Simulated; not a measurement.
# NaO2Rh, PBE0: a self-consistent calculation at fixed positions

Program: an electronic-structure code (development build), plane waves with its own PAW datasets. The cell matches entry 1540092 of the Crystallography Open Database, at 1.005 times its volume per atom.

## Input

Lengths are in Å, energies in eV and positions fractional. Keys for the starting density, mixing and convergence are left out.

```yaml
crystal:
  lattice:
    - [3.102459, 0.0, 0.0]
    - [-1.55123, 2.686811, 0.0]
    - [0.0, -1.791204, 5.184786]
  atoms:
    - { symbol: Na, position: [0.0, 0.0, 0.0] }
    - { symbol: O, position: [0.234, 0.468, 0.702] }
    - { symbol: O, position: [0.766, 0.532, 0.298] }
    - { symbol: Rh, position: [0.5, 0.0, 0.5], spin: 1.0 }
kpoints:
  mp_grid: { grid: [4, 4, 2], shift: [0, 0, 0] }
magnetization:
  spin_polarized: true
scf:
  occupations: { method: fermi_dirac }
hamiltonian:
  pseudopotentials: { kind: paw }
  xc: pbe0
basis:
  ecutwfc: 420
```

## Result

The hybrid ran on the mesh above. Its free energy and density were then corrected to a 7×7×4 mesh, by adding the change that a PBE run showed between the two meshes.

- Free energy: -9025.5772 eV per cell, -2256.3943 eV per atom (its zero depends on the PAW datasets)
- Valence electrons: 38
- k-points at the start of the run: 14
- Spin: collinear, with every site's spin moment under 0.01 μB

Electrons near each atom are the smooth valence density's integral over a sphere (radii in Å: Na 1.40, O 0.95, Rh 1.40). The spheres may overlap, only waves up to 11 Å⁻¹ are summed, and the values aren't ionic charges.

| Atom | Electrons |
|---|---|
| Na 1 | 8.50 |
| O 2 | 5.72 |
| O 3 | 5.72 |
| Rh 4 | 16.54 |

Long-wave Fourier components of the smooth valence density, as its integral over the cell times exp(-iG·r), in electrons:

| h k l | d, Å | Re | Im |
|---|---|---|---|
| 0 0 1 | 5.185 | -9.59 | 0.00 |
| 0 1 -1 | 2.648 | -2.37 | 0.00 |
| 1 -1 0 | 2.648 | -2.37 | 0.00 |
| 1 0 0 | 2.648 | -2.37 | 0.00 |
| 0 0 2 | 2.592 | 8.80 | 0.00 |
| 0 1 0 | 2.539 | 7.52 | 0.00 |
| 1 0 -1 | 2.539 | 7.52 | 0.00 |
| 1 -1 1 | 2.539 | 7.52 | 0.00 |
| 0 1 -2 | 2.211 | 19.7 | 0.00 |
| 1 0 1 | 2.211 | 19.7 | 0.00 |
| 1 -1 -1 | 2.211 | 19.7 | 0.00 |
| 1 -1 2 | 2.033 | 1.42 | 0.00 |
| 0 1 1 | 2.033 | 1.42 | 0.00 |
| 1 0 -2 | 2.033 | 1.42 | 0.00 |

This state isn't known to be the ground state.
